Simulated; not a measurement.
# Au6In6La6, a composed functional: a self-consistent calculation at fixed positions

Program: an electronic-structure code (development build), plane waves with its own PAW datasets. The cell is a crystal's, with a point defect. It was generated, and needn't be a real material.

## Input

Lengths are in Å, energies in eV and positions fractional. Keys for the starting density, mixing and convergence are left out.

```yaml
crystal:
  lattice:
    - [7.95319, 0.148692, -0.158259]
    - [-3.847824, 6.59394, 0.236366]
    - [-0.176754, 0.202778, 8.503751]
  atoms:
    - { symbol: Au, position: [0.020059, 0.998438, 0.249731] }
    - { symbol: Au, position: [0.003596, 0.006678, 0.755617] }
    - { symbol: In, position: [0.258765, 0.997939, 0.013314] }
    - { symbol: In, position: [0.236786, 0.987849, 0.510962] }
    - { symbol: In, position: [0.767224, 0.765954, 0.990901] }
    - { symbol: In, position: [0.759126, 0.748034, 0.487485] }
    - { symbol: In, position: [0.988323, 0.223609, 0.001912] }
    - { symbol: La, position: [0.99455, 0.252331, 0.500859] }
    - { symbol: Au, position: [0.324144, 0.667745, 0.001899] }
    - { symbol: Au, position: [0.326173, 0.664898, 0.513129] }
    - { symbol: Au, position: [0.650865, 0.333835, 0.003609] }
    - { symbol: Au, position: [0.656452, 0.328579, 0.513991] }
    - { symbol: La, position: [0.603046, 0.988378, 0.245593] }
    - { symbol: La, position: [0.58162, 0.994132, 0.755785] }
    - { symbol: In, position: [0.400587, 0.414742, 0.245085] }
    - { symbol: La, position: [0.406404, 0.403728, 0.75671] }
    - { symbol: La, position: [0.979512, 0.584514, 0.246208] }
    - { symbol: La, position: [0.999125, 0.576313, 0.738796] }
kpoints:
  mp_grid: { grid: [3, 3, 2], shift: [0.0, 0.0, 0.0] }
magnetization:
  spin_polarized: false
scf:
  occupations: { method: fermi_dirac, width: 0.0248 }
  lower_state_search: "off"
hamiltonian:
  pseudopotentials: { kind: paw }
  xc: { exchange: r2scan, correlation: pbesol }
basis:
  ecutwfc: 500
```

## Result

- Free energy: -150449.4988 eV per cell, -8358.3055 eV per atom (its zero depends on the PAW datasets)
- Energy extrapolated to zero smearing: -150449.4885 eV per cell
- Valence electrons: 258
- k-points at the start of the run: 10
- Spin: not polarised

Electrons near each atom are the smooth valence density's integral over a sphere (radii in Å: Au 1.40, In 1.40, La 1.40). The spheres may overlap, only waves up to 11 Å⁻¹ are summed, and the values aren't ionic charges.

| Atom | Electrons |
|---|---|
| Au 1 | 18.04 |
| Au 2 | 18.06 |
| In 3 | 11.54 |
| In 4 | 11.53 |
| In 5 | 11.55 |
| In 6 | 11.53 |
| In 7 | 11.54 |
| La 8 | 8.43 |
| Au 9 | 17.93 |
| Au 10 | 17.99 |
| Au 11 | 17.94 |
| Au 12 | 17.97 |
| La 13 | 8.20 |
| La 14 | 8.22 |
| In 15 | 11.31 |
| La 16 | 8.22 |
| La 17 | 8.23 |
| La 18 | 8.23 |

Long-wave Fourier components of the smooth valence density, as its integral over the cell times exp(-iG·r), in electrons:

| h k l | d, Å | Re | Im |
|---|---|---|---|
| 0 0 1 | 8.491 | 4.23 | -0.66 |
| 1 0 0 | 6.944 | 7.75 | -4.60 |
| 1 -1 0 | 6.707 | 14.9 | -5.84 |
| 0 1 0 | 6.659 | 11.1 | 1.63 |
| 1 -1 -1 | 5.423 | 4.00 | 9.04 |
| 1 0 -1 | 5.406 | 2.63 | -0.87 |
| 0 1 1 | 5.368 | 4.11 | -2.16 |
| 1 0 1 | 5.345 | -0.64 | 0.79 |
| 0 1 -1 | 5.120 | 3.26 | -5.27 |
| 1 -1 1 | 5.116 | 0.55 | -2.25 |
| 0 0 2 | 4.245 | 42.6 | -6.85 |
| 2 -1 0 | 3.972 | 51.2 | 10.4 |
| 1 1 0 | 3.942 | 55.6 | -4.57 |
| 1 -2 0 | 3.812 | 52.0 | -8.56 |

This state isn't known to be the ground state.
